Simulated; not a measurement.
# Rb2NdCl4, r2SCAN: a self-consistent calculation at fixed positions

Program: an electronic-structure code (development build), plane waves with its own PAW datasets. The cell is a known structure type with other elements put in, at an estimated volume. It was generated, and needn't be a real material.

## Input

Lengths are in Å, energies in eV and positions fractional. Keys for the starting density, mixing and convergence are left out.

```yaml
crystal:
  lattice:
    - [0.0, 5.29286066, 0.0]
    - [5.29286066, 0.0, 0.0]
    - [2.64643083, 2.64643083, -8.11582268]
  atoms:
    - { symbol: Rb, position: [0.362, 0.362, 0.276] }
    - { symbol: Rb, position: [0.638, 0.638, 0.724] }
    - { symbol: Nd, position: [0.0, 0.0, 0.0] }
    - { symbol: Cl, position: [0.6544, 0.1544, 0.6912] }
    - { symbol: Cl, position: [0.1544, 0.6544, 0.6912] }
    - { symbol: Cl, position: [0.3456, 0.8456, 0.3088] }
    - { symbol: Cl, position: [0.8456, 0.3456, 0.3088] }
kpoints:
  mp_grid: { grid: [4, 4, 3], shift: [0.5, 0.5, 0.5] }
magnetization:
  spin_polarized: true
scf:
  occupations: { method: fermi_dirac }
hamiltonian:
  pseudopotentials: { kind: paw }
  xc: r2scan
basis:
  ecutwfc: 500
```

## Result

- Free energy: -18244.7839 eV per cell, -2606.3977 eV per atom (its zero depends on the PAW datasets)
- Energy extrapolated to zero smearing: -18244.7682 eV per cell
- Valence electrons: 60
- k-points at the start of the run: 16
- Spin: collinear
- Total spin moment of the cell: about 4.0 μB

Electrons near each atom are the smooth valence density's integral over a sphere (radii in Å: Rb 1.40, Nd 1.40, Cl 1.28). The spheres may overlap, only waves up to 11 Å⁻¹ are summed, and the values aren't ionic charges. The spin moments are the program's own, from other spheres that don't overlap.

| Atom | Electrons | Spin moment, μB |
|---|---|---|
| Rb 1 | 7.69 | 0.00 |
| Rb 2 | 7.69 | 0.00 |
| Nd 3 | 11.46 | 3.94 |
| Cl 4 | 6.28 | -0.01 |
| Cl 5 | 6.28 | -0.01 |
| Cl 6 | 6.28 | -0.01 |
| Cl 7 | 6.28 | -0.01 |

Long-wave Fourier components of the smooth valence density, as its integral over the cell times exp(-iG·r), in electrons:

| h k l | d, Å | Re | Im |
|---|---|---|---|
| 0 0 1 | 8.116 | -0.05 | 0.00 |
| 0 1 0 | 5.032 | 1.63 | 0.00 |
| 0 1 1 | 5.032 | 1.64 | 0.00 |
| 1 0 0 | 5.032 | 1.63 | 0.00 |
| 1 0 1 | 5.032 | 1.64 | 0.00 |
| 0 0 2 | 4.058 | -17.2 | 0.00 |
| 0 1 2 | 3.784 | 17.7 | 0.00 |
| 0 1 -1 | 3.784 | 17.7 | 0.00 |
| 1 0 2 | 3.784 | 17.7 | 0.00 |
| 1 0 -1 | 3.784 | 17.7 | 0.00 |
| 1 1 1 | 3.743 | 0.47 | 0.00 |
| 1 -1 0 | 3.743 | 0.47 | 0.00 |
| 1 1 0 | 3.399 | 12.0 | 0.00 |
| 1 1 2 | 3.399 | 12.0 | 0.00 |

This state isn't known to be the ground state. An open f shell has many self-consistent states, and a run often ends in a higher one.
